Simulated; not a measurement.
# IrN6Ba2Sr, r2SCAN: a self-consistent calculation at fixed positions

Program: an electronic-structure code (development build), plane waves with its own PAW datasets. The cell is a known structure type with other elements put in, at an estimated volume. It was generated, and needn't be a real material.

## Input

Lengths are in Å, energies in eV and positions fractional. Keys for the starting density, mixing and convergence are left out.

```yaml
crystal:
  lattice:
    - [6.13090622, 0.0, 0.0]
    - [3.02086331, 5.33501824, 0.0]
    - [3.02086331, 1.76101051, 5.03599297]
  atoms:
    - { symbol: Ir, position: [0.5, 0.5, 0.5] }
    - { symbol: "N", position: [0.7222, 0.7222, 0.2747] }
    - { symbol: "N", position: [0.2747, 0.7222, 0.7222] }
    - { symbol: "N", position: [0.7222, 0.2747, 0.7222] }
    - { symbol: "N", position: [0.2778, 0.2778, 0.7253] }
    - { symbol: "N", position: [0.2778, 0.7253, 0.2778] }
    - { symbol: "N", position: [0.7253, 0.2778, 0.2778] }
    - { symbol: Ba, position: [0.2505, 0.2505, 0.2505] }
    - { symbol: Ba, position: [0.7495, 0.7495, 0.7495] }
    - { symbol: Sr, position: [0.0, 0.0, 0.0] }
kpoints:
  mp_grid: { grid: [4, 4, 4], shift: [0.5, 0.5, 0.5] }
magnetization:
  spin_polarized: false
scf:
  occupations: { method: fermi_dirac, width: 0.0933 }
  lower_state_search: "off"
hamiltonian:
  pseudopotentials: { kind: paw }
  xc: r2scan
basis:
  ecutwfc: 500
```

## Result

- Free energy: -29737.5918 eV per cell, -2973.7592 eV per atom (its zero depends on the PAW datasets)
- Energy extrapolated to zero smearing: -29737.4572 eV per cell
- Valence electrons: 77
- k-points at the start of the run: 10
- Spin: not polarised

Electrons near each atom are the smooth valence density's integral over a sphere (radii in Å: Ir 1.40, N 1.02, Ba 1.40, Sr 1.40). The spheres may overlap, only waves up to 11 Å⁻¹ are summed, and the values aren't ionic charges.

| Atom | Electrons |
|---|---|
| Ir 1 | 17.08 |
| N 2 | 4.74 |
| N 3 | 4.74 |
| N 4 | 4.74 |
| N 5 | 4.74 |
| N 6 | 4.74 |
| N 7 | 4.74 |
| Ba 8 | 7.33 |
| Ba 9 | 7.33 |
| Sr 10 | 8.38 |

Long-wave Fourier components of the smooth valence density, as its integral over the cell times exp(-iG·r), in electrons:

| h k l | d, Å | Re | Im |
|---|---|---|---|
| 0 1 0 | 5.036 | -10.7 | 0.00 |
| 0 0 1 | 5.036 | -10.7 | 0.00 |
| 1 0 0 | 5.036 | -10.7 | 0.00 |
| 1 1 1 | 4.988 | -11.2 | 0.00 |
| 0 1 1 | 4.351 | 17.0 | 0.00 |
| 1 0 1 | 4.351 | 17.0 | 0.00 |
| 1 1 0 | 4.351 | 17.0 | 0.00 |
| 0 1 -1 | 3.088 | 15.7 | 0.00 |
| 1 -1 0 | 3.088 | 15.7 | 0.00 |
| 1 0 -1 | 3.088 | 15.7 | 0.00 |
| 1 2 1 | 3.065 | 15.7 | 0.00 |
| 1 1 2 | 3.065 | 15.7 | 0.00 |
| 2 1 1 | 3.065 | 15.7 | 0.00 |
| 1 -1 1 | 2.632 | -3.43 | 0.00 |

This state isn't known to be the ground state.
